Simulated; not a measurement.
# Li2Gd2Tl4, PBE +U: a self-consistent calculation at fixed positions

Program: an electronic-structure code (development build), plane waves with its own PAW datasets. The cell is a known structure type with other elements put in, at an estimated volume. It was generated, and needn't be a real material.

## Input

Lengths are in Å, energies in eV and positions fractional. Keys for the starting density, mixing and convergence are left out.

```yaml
crystal:
  lattice:
    - [0.0, 5.39970496, 0.0]
    - [5.39970496, 0.0, 0.0]
    - [2.69985298, 2.69985298, -6.79073689]
  atoms:
    - { symbol: Li, position: [0.625, 0.375, 0.25], spin: 0.0 }
    - { symbol: Li, position: [0.375, 0.625, 0.75], spin: 0.0 }
    - { symbol: Gd, position: [0.875, 0.125, 0.75], spin: 7.0 }
    - { symbol: Gd, position: [0.125, 0.875, 0.25], spin: -7.0 }
    - { symbol: Tl, position: [0.33425, 0.08425, 0.8315], spin: 0.0 }
    - { symbol: Tl, position: [0.08425, 0.33425, 0.3315], spin: 0.0 }
    - { symbol: Tl, position: [0.66575, 0.91575, 0.1685], spin: 0.0 }
    - { symbol: Tl, position: [0.91575, 0.66575, 0.6685], spin: 0.0 }
kpoints:
  mp_grid: { grid: [4, 4, 3], shift: [0.5, 0.5, 0.0] }
magnetization:
  spin_polarized: true
scf:
  occupations: { method: fermi_dirac }
hamiltonian:
  pseudopotentials: { kind: paw }
  xc: pbe
  hubbard: { projectors: atomic, sites: [{ species: Gd, l: f, u_eff: 7.46 }] }
basis:
  ecutwfc: 420
```

## Result

- Free energy: -64846.5459 eV per cell, -8105.8182 eV per atom (its zero depends on the PAW datasets)
- Energy extrapolated to zero smearing: -64846.4698 eV per cell
- Valence electrons: 94
- k-points at the start of the run: 16
- Spin: collinear
- Total spin moment of the cell: about 0.0 μB

Electrons near each atom are the smooth valence density's integral over a sphere (radii in Å: Li 1.40, Gd 1.40, Tl 1.40). The spheres may overlap, only waves up to 11 Å⁻¹ are summed, and the values aren't ionic charges. The spin moments are the program's own, from other spheres that don't overlap.

| Atom | Electrons | Spin moment, μB |
|---|---|---|
| Li 1 | 2.64 | 0.00 |
| Li 2 | 2.64 | 0.00 |
| Gd 3 | 16.07 | 7.19 |
| Gd 4 | 16.07 | -7.19 |
| Tl 5 | 11.54 | 0.02 |
| Tl 6 | 11.54 | -0.02 |
| Tl 7 | 11.54 | -0.02 |
| Tl 8 | 11.54 | 0.02 |

Long-wave Fourier components of the smooth valence density, as its integral over the cell times exp(-iG·r), in electrons:

| h k l | d, Å | Re | Im |
|---|---|---|---|
| 0 1 0 | 5.018 | 24.2 | 0.00 |
| 0 1 1 | 5.018 | 24.2 | 0.00 |
| 1 0 0 | 5.018 | 24.2 | 0.00 |
| 1 0 1 | 5.018 | -24.2 | 0.00 |
| 0 1 2 | 3.469 | 1.93 | 0.00 |
| 0 1 -1 | 3.469 | 1.93 | 0.00 |
| 1 0 2 | 3.469 | 1.93 | 0.00 |
| 1 0 -1 | 3.469 | -1.93 | 0.00 |
| 0 0 2 | 3.395 | -42.9 | 0.00 |
| 1 -1 1 | 3.328 | 0.23 | 0.00 |
| 1 -1 -1 | 3.328 | -0.23 | 0.00 |
| 1 1 0 | 3.328 | -0.23 | 0.00 |
| 1 1 2 | 3.328 | 0.23 | 0.00 |
| 0 2 1 | 2.700 | 46.3 | 0.00 |

This state isn't known to be the ground state.
